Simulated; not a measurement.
# SCH2, PBE: a self-consistent calculation at fixed positions

Program: an electronic-structure code (development build), plane waves with its own PAW datasets. The system is an isolated atom, molecule or cluster in a periodic box.

## Input

Lengths are in Å, energies in eV and positions fractional. Keys for the starting density, mixing and convergence are left out.

```yaml
crystal:
  lattice:
    - [8.928341, 0.0, 0.0]
    - [0.0, 10.268227, 0.0]
    - [0.0, 0.0, 10.467269]
  atoms:
    - { symbol: S, position: [0.536267612, 0.403220635, 0.39555313] }
    - { symbol: C, position: [0.49700321, 0.482021942, 0.520076954] }
    - { symbol: H, position: [0.511747467, 0.596779365, 0.519497413] }
    - { symbol: H, position: [0.463732388, 0.438143402, 0.60444687] }
kpoints:
  mp_grid: { grid: [1, 1, 1], shift: [0.0, 0.0, 0.0] }
magnetization:
  spin_polarized: false
scf:
  occupations: { method: gaussian, width: 0.0332 }
  lower_state_search: "off"
hamiltonian:
  pseudopotentials: { kind: paw }
  xc: pbe
basis:
  ecutwfc: 420
```

## Result

- Free energy: -1183.5094 eV per cell, -295.8773 eV per atom (its zero depends on the PAW datasets)
- Energy extrapolated to zero smearing: -1183.5094 eV per cell
- Valence electrons: 12
- k-points at the start of the run: 1
- Spin: not polarised

Electrons near each atom are the smooth valence density's integral over a sphere (radii in Å: S 1.32, C 1.06, H 0.66). The spheres may overlap, only waves up to 11 Å⁻¹ are summed, and the values aren't ionic charges.

| Atom | Electrons |
|---|---|
| S 1 | 5.68 |
| C 2 | 4.36 |
| H 3 | 0.76 |
| H 4 | 0.94 |

Long-wave Fourier components of the smooth valence density, as its integral over the cell times exp(-iG·r), in electrons:

| h k l | d, Å | Re | Im |
|---|---|---|---|
| 0 0 1 | 10.467 | -9.91 | -2.36 |
| 0 1 0 | 10.268 | -10.0 | -3.48 |
| 1 0 0 | 8.928 | -10.9 | 1.06 |
| 0 1 1 | 7.330 | 6.71 | 4.22 |
| 0 1 -1 | 7.330 | 9.96 | 0.96 |
| 1 0 1 | 6.793 | 9.90 | 1.26 |
| 1 0 -1 | 6.793 | 8.23 | -2.78 |
| 1 1 0 | 6.738 | 9.66 | 2.31 |
| 1 -1 0 | 6.738 | 8.59 | -3.87 |
| 1 1 1 | 5.665 | -7.26 | -3.54 |
| 1 1 -1 | 5.665 | -8.80 | 0.04 |
| 1 -1 1 | 5.665 | -9.36 | 1.87 |
| 1 -1 -1 | 5.665 | -5.16 | 3.84 |
| 0 0 2 | 5.234 | 5.42 | 2.64 |

This state isn't known to be the ground state.
